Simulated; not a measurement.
# Ni2Si2Ce, PBE: a self-consistent calculation at fixed positions

Program: an electronic-structure code (development build), plane waves with its own PAW datasets. The cell is a known structure type with other elements put in, then strained and with its atoms displaced. It was generated, and needn't be a real material.

## Input

Lengths are in Å, energies in eV and positions fractional. Keys for the starting density, mixing and convergence are left out.

```yaml
crystal:
  lattice:
    - [0.021055, 3.94812, -0.012771]
    - [3.853192, 0.021055, 0.050152]
    - [1.875957, 2.000162, -5.032257]
  atoms:
    - { symbol: Ni, position: [0.775633, 0.246047, 0.480337] }
    - { symbol: Ni, position: [0.26245, 0.708099, 0.491241] }
    - { symbol: Si, position: [0.384683, 0.380128, 0.242129] }
    - { symbol: Si, position: [0.619426, 0.635961, 0.766146] }
    - { symbol: Ce, position: [0.996619, 0.021378, 0.997623] }
kpoints:
  mp_grid: { grid: [5, 5, 4], shift: [0.0, 0.0, 0.5] }
magnetization:
  spin_polarized: false
scf:
  occupations: { method: fermi_dirac }
  lower_state_search: "off"
hamiltonian:
  pseudopotentials: { kind: paw }
  xc: pbe
basis:
  ecutwfc: 420
```

## Result

- Free energy: -19530.2684 eV per cell, -3906.0537 eV per atom (its zero depends on the PAW datasets)
- Energy extrapolated to zero smearing: -19530.1639 eV per cell
- Valence electrons: 56
- k-points at the start of the run: 50
- Spin: not polarised

Electrons near each atom are the smooth valence density's integral over a sphere (radii in Å: Ni 1.38, Si 1.40, Ce 1.40). The spheres may overlap, only waves up to 11 Å⁻¹ are summed, and the values aren't ionic charges.

| Atom | Electrons |
|---|---|
| Ni 1 | 17.91 |
| Ni 2 | 17.94 |
| Si 3 | 3.93 |
| Si 4 | 3.68 |
| Ce 5 | 9.44 |

Long-wave Fourier components of the smooth valence density, as its integral over the cell times exp(-iG·r), in electrons:

| h k l | d, Å | Re | Im |
|---|---|---|---|
| 0 0 1 | 5.050 | -23.5 | -2.78 |
| 1 0 1 | 3.685 | 3.40 | 0.34 |
| 1 0 0 | 3.669 | 4.78 | 0.02 |
| 0 1 0 | 3.630 | 0.14 | -1.21 |
| 0 1 1 | 3.569 | 5.78 | 0.07 |
| 1 1 1 | 2.772 | -20.3 | -3.51 |
| 1 -1 0 | 2.742 | -19.7 | 7.45 |
| 1 0 2 | 2.570 | 3.41 | 0.08 |
| 0 1 -1 | 2.567 | 7.92 | -0.33 |
| 1 0 -1 | 2.553 | 2.14 | 0.43 |
| 0 0 2 | 2.525 | 26.2 | 4.59 |
| 0 1 2 | 2.504 | 2.49 | -0.81 |
| 1 1 0 | 2.444 | 26.8 | 0.28 |
| 1 -1 1 | 2.433 | 26.5 | -3.73 |

This state isn't known to be the ground state.
